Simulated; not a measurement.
# Sb4Ni4Sm2, PBE: a self-consistent calculation at fixed positions

Program: an electronic-structure code (development build), plane waves with its own PAW datasets. The cell is strained, with displaced atoms. It was generated, and needn't be a real material.

## Input

Lengths are in Å, energies in eV and positions fractional. Keys for the starting density, mixing and convergence are left out.

```yaml
crystal:
  lattice:
    - [-2.163361, 6.131388, 5.325119]
    - [4.287163, 0.117762, -0.170668]
    - [2.398885, 2.177821, -5.397476]
  atoms:
    - { symbol: Sb, position: [0.182368, 0.410864, 0.426049] }
    - { symbol: Sb, position: [0.687212, 0.377793, 0.963459] }
    - { symbol: Sb, position: [0.318436, 0.617112, 0.043965] }
    - { symbol: Sb, position: [0.819291, 0.640517, 0.569368] }
    - { symbol: Ni, position: [0.344199, 0.243226, 0.871127], spin: 2.0 }
    - { symbol: Ni, position: [0.88989, 0.264848, 0.365145], spin: -2.0 }
    - { symbol: Ni, position: [0.142634, 0.724758, 0.633043], spin: 2.0 }
    - { symbol: Ni, position: [0.638174, 0.787754, 0.112684], spin: -2.0 }
    - { symbol: Sm, position: [0.997693, 0.031916, 0.982372], spin: 5.0 }
    - { symbol: Sm, position: [0.498022, 0.009543, 0.496098], spin: -5.0 }
kpoints:
  mp_grid: { grid: [3, 5, 4], shift: [0.0, 0.5, 0.5] }
magnetization:
  spin_polarized: true
scf:
  occupations: { method: fermi_dirac }
hamiltonian:
  pseudopotentials: { kind: paw }
  xc: pbe
basis:
  ecutwfc: 420
```

## Result

- Free energy: -65790.0268 eV per cell, -6579.0027 eV per atom (its zero depends on the PAW datasets)
- Energy extrapolated to zero smearing: -65789.7431 eV per cell
- Valence electrons: 164
- k-points at the start of the run: 30
- Spin: collinear
- Total spin moment of the cell: about -0.1 μB

Electrons near each atom are the smooth valence density's integral over a sphere (radii in Å: Sb 1.40, Ni 1.38, Sm 1.40). The spheres may overlap, only waves up to 11 Å⁻¹ are summed, and the values aren't ionic charges. The spin moments are the program's own, from other spheres that don't overlap.

| Atom | Electrons | Spin moment, μB |
|---|---|---|
| Sb 1 | 13.53 | 0.00 |
| Sb 2 | 13.51 | 0.00 |
| Sb 3 | 13.54 | 0.00 |
| Sb 4 | 13.41 | 0.00 |
| Ni 5 | 17.96 | 0.00 |
| Ni 6 | 18.01 | 0.00 |
| Ni 7 | 17.98 | 0.00 |
| Ni 8 | 17.96 | 0.01 |
| Sm 9 | 13.82 | 5.54 |
| Sm 10 | 13.76 | -5.59 |

Long-wave Fourier components of the smooth valence density, as its integral over the cell times exp(-iG·r), in electrons:

| h k l | d, Å | Re | Im |
|---|---|---|---|
| 1 0 0 | 7.690 | 3.74 | -3.44 |
| 0 0 1 | 5.405 | 3.54 | 1.32 |
| 1 0 -1 | 5.282 | -42.7 | 1.96 |
| 1 -1 -1 | 4.070 | -1.57 | -0.52 |
| 1 0 1 | 3.880 | -2.83 | 2.31 |
| 0 1 1 | 3.875 | 0.57 | -3.59 |
| 0 1 0 | 3.860 | -9.65 | -1.01 |
| 2 0 0 | 3.845 | -15.5 | 0.45 |
| 2 0 -1 | 3.745 | -6.10 | 4.30 |
| 1 -1 0 | 3.624 | -3.89 | 8.98 |
| 2 -1 -1 | 3.372 | -0.98 | -11.5 |
| 1 1 0 | 3.299 | -7.13 | 1.36 |
| 1 1 1 | 3.062 | -0.80 | -2.54 |
| 1 -1 -2 | 2.975 | 3.50 | -2.03 |

This state isn't known to be the ground state. An open f shell has many self-consistent states, and a run often ends in a higher one.
